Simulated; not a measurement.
# N4S4Sr2C4, PBEsol: a self-consistent calculation at fixed positions

Program: an electronic-structure code (development build), plane waves with its own PAW datasets. The cell is strained, with displaced atoms. It was generated, and needn't be a real material.

## Input

Lengths are in Å, energies in eV and positions fractional. Keys for the starting density, mixing and convergence are left out.

```yaml
crystal:
  lattice:
    - [4.920145, 3.305143, -0.014879]
    - [4.910508, -3.290816, -0.00982]
    - [0.2046, 0.006522, -8.115241]
  atoms:
    - { symbol: "N", position: [0.71508, 0.159183, 0.448456] }
    - { symbol: "N", position: [0.83455, 0.28396, 0.044229] }
    - { symbol: "N", position: [0.264084, 0.834403, 0.54894] }
    - { symbol: "N", position: [0.148741, 0.738522, 0.940797] }
    - { symbol: S, position: [0.24993, 0.350409, 0.327677] }
    - { symbol: S, position: [0.660974, 0.746818, 0.175779] }
    - { symbol: S, position: [0.765026, 0.640085, 0.67533] }
    - { symbol: S, position: [0.346027, 0.245084, 0.82255] }
    - { symbol: Sr, position: [0.106343, 0.88882, 0.254433] }
    - { symbol: Sr, position: [0.909043, 0.088701, 0.759612] }
    - { symbol: C, position: [0.511031, 0.235576, 0.398092] }
    - { symbol: C, position: [0.752297, 0.479559, 0.098332] }
    - { symbol: C, position: [0.490631, 0.757017, 0.608356] }
    - { symbol: C, position: [0.238776, 0.519482, 0.893067] }
kpoints:
  mp_grid: { grid: [4, 4, 3], shift: [0.5, 0.0, 0.5] }
magnetization:
  spin_polarized: false
scf:
  occupations: { method: fermi_dirac }
  lower_state_search: "off"
hamiltonian:
  pseudopotentials: { kind: paw }
  xc: pbesol
basis:
  ecutwfc: 420
```

## Result

- Free energy: -13029.4817 eV per cell, -930.6773 eV per atom (its zero depends on the PAW datasets)
- Energy extrapolated to zero smearing: -13029.4817 eV per cell
- Valence electrons: 80
- k-points at the start of the run: 24
- Spin: not polarised

Electrons near each atom are the smooth valence density's integral over a sphere (radii in Å: N 1.02, S 1.32, Sr 1.40, C 1.06). The spheres may overlap, only waves up to 11 Å⁻¹ are summed, and the values aren't ionic charges.

| Atom | Electrons |
|---|---|
| N 1 | 5.26 |
| N 2 | 5.36 |
| N 3 | 4.96 |
| N 4 | 5.13 |
| S 5 | 5.83 |
| S 6 | 5.73 |
| S 7 | 5.67 |
| S 8 | 5.68 |
| Sr 9 | 8.00 |
| Sr 10 | 8.03 |
| C 11 | 4.89 |
| C 12 | 4.93 |
| C 13 | 4.30 |
| C 14 | 4.53 |

Long-wave Fourier components of the smooth valence density, as the integral over the cell of the density times exp(-iG·r), in electrons:

| h k l | d, Å | Re | Im |
|---|---|---|---|
| 0 0 1 | 8.115 | 0.12 | 0.66 |
| 1 0 0 | 5.484 | 4.74 | -0.27 |
| 0 1 0 | 5.469 | 3.73 | 0.84 |
| 1 1 0 | 4.913 | 13.2 | 0.89 |
| 1 0 1 | 4.579 | 8.38 | 2.18 |
| 0 1 1 | 4.565 | -7.45 | 0.18 |
| 1 0 -1 | 4.509 | 8.73 | -0.09 |
| 0 1 -1 | 4.506 | -8.22 | -0.67 |
| 1 1 1 | 4.256 | 0.76 | -0.70 |
| 1 1 -1 | 4.152 | 0.22 | -1.31 |
| 0 0 2 | 4.057 | -5.00 | 1.91 |
| 1 -1 0 | 3.298 | -1.64 | -2.10 |
| 1 0 2 | 3.288 | 7.18 | 1.86 |
| 0 1 2 | 3.281 | 7.10 | 0.27 |

This state isn't known to be the ground state.
